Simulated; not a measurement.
# Nb4Ir4Sb4, a composed functional: a self-consistent calculation at fixed positions

Program: an electronic-structure code (development build), plane waves with its own PAW datasets. The cell is a known structure type with other elements put in, then strained and with its atoms displaced. It was generated, and needn't be a real material.

## Input

Lengths are in Å, energies in eV and positions fractional. Keys for the starting density, mixing and convergence are left out.

```yaml
crystal:
  lattice:
    - [6.910899, 0.040583, 0.202421]
    - [0.02447, 4.124129, 0.010269]
    - [0.23241, 0.019554, 8.493943]
  atoms:
    - { symbol: Nb, position: [0.977868, 0.238732, 0.659425] }
    - { symbol: Nb, position: [0.560167, 0.715031, 0.201273] }
    - { symbol: Nb, position: [0.446114, 0.263943, 0.831219] }
    - { symbol: Nb, position: [0.030196, 0.69023, 0.330576] }
    - { symbol: Ir, position: [0.322019, 0.252761, 0.424422] }
    - { symbol: Ir, position: [0.133173, 0.710932, 0.934893] }
    - { symbol: Ir, position: [0.895889, 0.226929, 0.058667] }
    - { symbol: Ir, position: [0.654015, 0.76177, 0.531591] }
    - { symbol: Sb, position: [0.71778, 0.238848, 0.361781] }
    - { symbol: Sb, position: [0.769446, 0.717674, 0.833708] }
    - { symbol: Sb, position: [0.232807, 0.289831, 0.104124] }
    - { symbol: Sb, position: [0.27014, 0.841185, 0.607745] }
kpoints:
  mp_grid: { grid: [3, 5, 2], shift: [0.0, 0.5, 0.0] }
magnetization:
  spin_polarized: false
scf:
  occupations: { method: fermi_dirac }
  lower_state_search: "off"
hamiltonian:
  pseudopotentials: { kind: paw }
  xc:
    exchange: { pbe: { weight: 1.0, kappa: 0.843, mu: 0.1195 } }
    correlation: pbesol
basis:
  ecutwfc: 420
```

## Result

- Free energy: -90757.8441 eV per cell, -7563.1537 eV per atom (its zero depends on the PAW datasets)
- Energy extrapolated to zero smearing: -90757.6527 eV per cell
- Valence electrons: 180
- k-points at the start of the run: 16
- Spin: not polarised

Electrons near each atom are the smooth valence density's integral over a sphere (radii in Å: Nb 1.40, Ir 1.40, Sb 1.40). The spheres may overlap, only waves up to 11 Å⁻¹ are summed, and the values aren't ionic charges.

| Atom | Electrons |
|---|---|
| Nb 1 | 11.17 |
| Nb 2 | 11.13 |
| Nb 3 | 11.10 |
| Nb 4 | 11.09 |
| Ir 5 | 16.13 |
| Ir 6 | 16.07 |
| Ir 7 | 15.97 |
| Ir 8 | 16.08 |
| Sb 9 | 13.57 |
| Sb 10 | 13.26 |
| Sb 11 | 13.67 |
| Sb 12 | 13.57 |

Long-wave Fourier components of the smooth valence density, as its integral over the cell times exp(-iG·r), in electrons:

| h k l | d, Å | Re | Im |
|---|---|---|---|
| 0 0 1 | 8.483 | -4.86 | -3.22 |
| 1 0 0 | 6.902 | 6.88 | -3.54 |
| 1 0 1 | 5.509 | 21.2 | -1.17 |
| 1 0 -1 | 5.212 | 17.5 | -6.67 |
| 0 0 2 | 4.242 | 14.9 | 7.28 |
| 0 1 0 | 4.124 | -4.18 | -2.75 |
| 0 1 1 | 3.715 | -25.7 | 0.19 |
| 1 0 2 | 3.709 | -2.96 | -16.1 |
| 0 1 -1 | 3.703 | 6.80 | -10.8 |
| 1 1 0 | 3.558 | -11.3 | -2.38 |
| 1 0 -2 | 3.526 | 13.7 | -4.40 |
| 1 -1 0 | 3.522 | 6.56 | 2.20 |
| 2 0 0 | 3.451 | -20.8 | -4.38 |
| 1 1 1 | 3.321 | 8.95 | 7.15 |

This state isn't known to be the ground state.
